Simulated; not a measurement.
# Ag2Hg2As2S6, r2SCAN: a self-consistent calculation at fixed positions

Program: an electronic-structure code (development build), plane waves with its own PAW datasets. The cell is a known structure type with other elements put in, at an estimated volume, with no exact symmetry. It was generated, and needn't be a real material.

## Input

Lengths are in Å, energies in eV and positions fractional. Keys for the starting density, mixing and convergence are left out.

```yaml
crystal:
  lattice:
    - [-7.64803692, -0.00788227, 0.03366614]
    - [-1.4156382, -5.59674738, 2.97779174]
    - [-1.4041328, 5.60280615, 2.99456559]
  atoms:
    - { symbol: Ag, position: [0.718333, 0.984734, 0.007454] }
    - { symbol: Ag, position: [0.240949, 0.978325, 0.961789] }
    - { symbol: Hg, position: [0.180964, 0.697351, 0.342577] }
    - { symbol: Hg, position: [0.706681, 0.33205, 0.673361] }
    - { symbol: As, position: [0.714052, 0.694925, 0.398244] }
    - { symbol: As, position: [0.22989, 0.374556, 0.625141] }
    - { symbol: S, position: [0.551664, 0.448001, 0.465418] }
    - { symbol: S, position: [0.098728, 0.404913, 0.395835] }
    - { symbol: S, position: [0.005149, 0.169104, 0.724923] }
    - { symbol: S, position: [0.523729, 0.77633, 0.199468] }
    - { symbol: S, position: [0.604886, 0.989662, 0.698482] }
    - { symbol: S, position: [0.069251, 0.760182, 0.027631] }
kpoints:
  mp_grid: { grid: [3, 4, 4], shift: [0.0, 0.5, 0.0] }
magnetization:
  spin_polarized: false
scf:
  occupations: { method: fermi_dirac, width: 0.0356 }
  lower_state_search: "off"
hamiltonian:
  pseudopotentials: { kind: paw }
  xc: r2scan
basis:
  ecutwfc: 500
```

## Result

- Free energy: -58025.3981 eV per cell, -4835.4498 eV per atom (its zero depends on the PAW datasets)
- Energy extrapolated to zero smearing: -58025.3981 eV per cell
- Valence electrons: 144
- k-points at the start of the run: 24
- Spin: not polarised

Electrons near each atom are the smooth valence density's integral over a sphere (radii in Å: Ag 1.40, Hg 1.40, As 1.40, S 1.32). The spheres may overlap, only waves up to 11 Å⁻¹ are summed, and the values aren't ionic charges.

| Atom | Electrons |
|---|---|
| Ag 1 | 17.99 |
| Ag 2 | 18.08 |
| Hg 3 | 18.68 |
| Hg 4 | 18.74 |
| As 5 | 14.92 |
| As 6 | 14.24 |
| S 7 | 5.48 |
| S 8 | 5.71 |
| S 9 | 5.29 |
| S 10 | 5.31 |
| S 11 | 6.26 |
| S 12 | 5.46 |

Long-wave Fourier components of the smooth valence density, as the integral over the cell of the density times exp(-iG·r), in electrons:

| h k l | d, Å | Re | Im |
|---|---|---|---|
| 1 0 0 | 6.902 | -1.08 | 0.74 |
| 0 1 -1 | 5.600 | 8.43 | 3.00 |
| 0 0 1 | 5.268 | -8.35 | 5.26 |
| 1 0 1 | 5.259 | -8.05 | -5.15 |
| 1 1 0 | 5.258 | 5.04 | 6.23 |
| 0 1 0 | 5.255 | 5.15 | 9.45 |
| 1 1 -1 | 4.355 | -4.45 | -7.48 |
| 1 -1 1 | 4.342 | -2.49 | -2.67 |
| 1 0 -1 | 3.583 | 8.00 | 1.76 |
| 2 1 0 | 3.578 | 1.06 | 2.33 |
| 1 -1 0 | 3.575 | -9.48 | 2.19 |
| 2 0 1 | 3.574 | -5.33 | 2.80 |
| 2 0 0 | 3.451 | -54.6 | -43.6 |
| 1 1 1 | 3.302 | 6.69 | 2.46 |

This state isn't known to be the ground state.
